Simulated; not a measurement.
# Nd4P4, PBE: a self-consistent calculation at fixed positions

Program: an electronic-structure code (development build), plane waves with its own PAW datasets. The cell is disordered. It was generated, and needn't be a real material.

## Input

Lengths are in Å, energies in eV and positions fractional. Keys for the starting density, mixing and convergence are left out.

```yaml
crystal:
  lattice:
    - [5.909169, -0.041966, -1.051734]
    - [-1.007733, 6.957596, -0.230001]
    - [-1.039609, 0.039557, 5.38731]
  atoms:
    - { symbol: Nd, position: [0.206953, 0.588868, 0.346623] }
    - { symbol: Nd, position: [0.846459, 0.668811, 0.705017] }
    - { symbol: Nd, position: [0.74836, 0.956307, 0.165932] }
    - { symbol: Nd, position: [0.454562, 0.378325, 0.944309] }
    - { symbol: P, position: [0.242976, 0.958136, 0.104211] }
    - { symbol: P, position: [0.914905, 0.292732, 0.926518] }
    - { symbol: P, position: [0.666691, 0.257013, 0.479626] }
    - { symbol: P, position: [0.496889, 0.965082, 0.599851] }
kpoints:
  mp_grid: { grid: [3, 3, 4], shift: [0.5, 0.0, 0.0] }
magnetization:
  spin_polarized: false
scf:
  occupations: { method: methfessel_paxton, width: 0.0201 }
  lower_state_search: "off"
hamiltonian:
  pseudopotentials: { kind: paw }
  xc: pbe
basis:
  ecutwfc: 420
```

## Result

- Free energy: -32343.3126 eV per cell, -4042.9141 eV per atom (its zero depends on the PAW datasets)
- Energy extrapolated to zero smearing: -32343.3127 eV per cell
- Valence electrons: 76
- k-points at the start of the run: 19
- Spin: not polarised

Electrons near each atom are the smooth valence density's integral over a sphere (radii in Å: Nd 1.40, P 1.39). The spheres may overlap, only waves up to 11 Å⁻¹ are summed, and the values aren't ionic charges.

| Atom | Electrons |
|---|---|
| Nd 1 | 11.58 |
| Nd 2 | 11.59 |
| Nd 3 | 11.56 |
| Nd 4 | 11.52 |
| P 5 | 4.33 |
| P 6 | 4.51 |
| P 7 | 4.52 |
| P 8 | 4.42 |

Long-wave Fourier components of the smooth valence density, as the integral over the cell of the density times exp(-iG·r), in electrons:

| h k l | d, Å | Re | Im |
|---|---|---|---|
| 0 1 0 | 6.953 | -6.16 | 5.51 |
| 1 0 0 | 5.538 | -3.68 | 7.64 |
| 0 0 1 | 5.115 | 6.04 | -2.98 |
| 1 0 -1 | 4.700 | 3.62 | 2.06 |
| 1 -1 0 | 4.692 | -0.92 | 0.64 |
| 0 1 -1 | 4.228 | 1.70 | -1.13 |
| 1 -1 -1 | 4.047 | -4.68 | -7.99 |
| 1 1 0 | 4.044 | -2.98 | 20.5 |
| 0 1 1 | 4.020 | 4.70 | -16.8 |
| 1 1 -1 | 3.757 | -5.72 | 9.53 |
| 0 2 0 | 3.476 | 6.06 | 1.73 |
| 1 0 1 | 3.221 | -10.0 | 1.27 |
| 1 -2 0 | 3.168 | -1.29 | 7.52 |
| 1 -1 1 | 3.068 | 23.9 | 6.08 |

This state isn't known to be the ground state. Spin polarisation was switched off, and a magnetic state may lie much lower.
